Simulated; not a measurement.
# Ir2Mn6N2, a composed functional: a self-consistent calculation at fixed positions

Program: an electronic-structure code (development build), plane waves with its own PAW datasets. The cell is a slab in vacuum. It was generated, and needn't be a real material.

## Input

Lengths are in Å, energies in eV and positions fractional. Keys for the starting density, mixing and convergence are left out.

```yaml
crystal:
  lattice:
    - [5.511818, 0.0, 0.0]
    - [-0.123557, 4.165332, 0.0]
    - [0.0, 0.0, 18.380156]
  atoms:
    - { symbol: Ir, position: [0.365377, 0.959393, 0.106499] }
    - { symbol: Ir, position: [0.881469, 0.989146, 0.262295] }
    - { symbol: Mn, position: [0.586583, 0.474022, 0.044086] }
    - { symbol: Mn, position: [0.105405, 0.469115, 0.190685] }
    - { symbol: Mn, position: [0.141625, 0.494696, 0.031181] }
    - { symbol: Mn, position: [0.604236, 0.440647, 0.192383] }
    - { symbol: Mn, position: [0.853621, 0.97741, 0.110729] }
    - { symbol: Mn, position: [0.332226, 0.975202, 0.256355] }
    - { symbol: "N", position: [0.884308, 0.518652, 0.116514] }
    - { symbol: "N", position: [0.358312, 0.474081, 0.267134] }
kpoints:
  mp_grid: { grid: [3, 4, 1], shift: [0.0, 0.5, 0.0] }
magnetization:
  spin_polarized: false
scf:
  occupations: { method: fermi_dirac }
  lower_state_search: "off"
hamiltonian:
  pseudopotentials: { kind: paw }
  xc:
    exchange: { pbe: { weight: 1.0, kappa: 0.611, mu: 0.1778 } }
    correlation: { pbe: { weight: 1.0, beta: 0.0704 } }
basis:
  ecutwfc: 420
```

## Result

- Free energy: -47765.8566 eV per cell, -4776.5857 eV per atom (its zero depends on the PAW datasets)
- Energy extrapolated to zero smearing: -47765.4585 eV per cell
- Valence electrons: 134
- k-points at the start of the run: 6
- Spin: not polarised

Electrons near each atom are the smooth valence density's integral over a sphere (radii in Å: Ir 1.40, Mn 1.40, N 1.02). The spheres may overlap, only waves up to 11 Å⁻¹ are summed, and the values aren't ionic charges.

| Atom | Electrons |
|---|---|
| Ir 1 | 15.71 |
| Ir 2 | 15.64 |
| Mn 3 | 14.33 |
| Mn 4 | 14.99 |
| Mn 5 | 14.19 |
| Mn 6 | 14.67 |
| Mn 7 | 14.57 |
| Mn 8 | 14.49 |
| N 9 | 4.94 |
| N 10 | 4.73 |

Long-wave Fourier components of the smooth valence density, as its integral over the cell times exp(-iG·r), in electrons:

| h k l | d, Å | Re | Im |
|---|---|---|---|
| 0 0 1 | 18.380 | 65.2 | -94.2 |
| 0 0 2 | 9.190 | -23.8 | -62.0 |
| 0 0 3 | 6.127 | -13.0 | -2.08 |
| 1 0 0 | 5.509 | -0.11 | -6.05 |
| 1 0 1 | 5.277 | -5.12 | -2.68 |
| 1 0 -1 | 5.277 | 1.62 | -0.57 |
| 1 0 2 | 4.725 | -0.53 | 2.34 |
| 1 0 -2 | 4.725 | -5.62 | 0.34 |
| 0 0 4 | 4.595 | 18.2 | -14.3 |
| 0 1 0 | 4.165 | -6.35 | -1.69 |
| 1 0 3 | 4.097 | 4.19 | -3.45 |
| 1 0 -3 | 4.097 | -8.25 | -8.74 |
| 0 1 1 | 4.062 | -18.0 | -6.23 |
| 0 1 -1 | 4.062 | -15.0 | 5.09 |

This state isn't known to be the ground state.
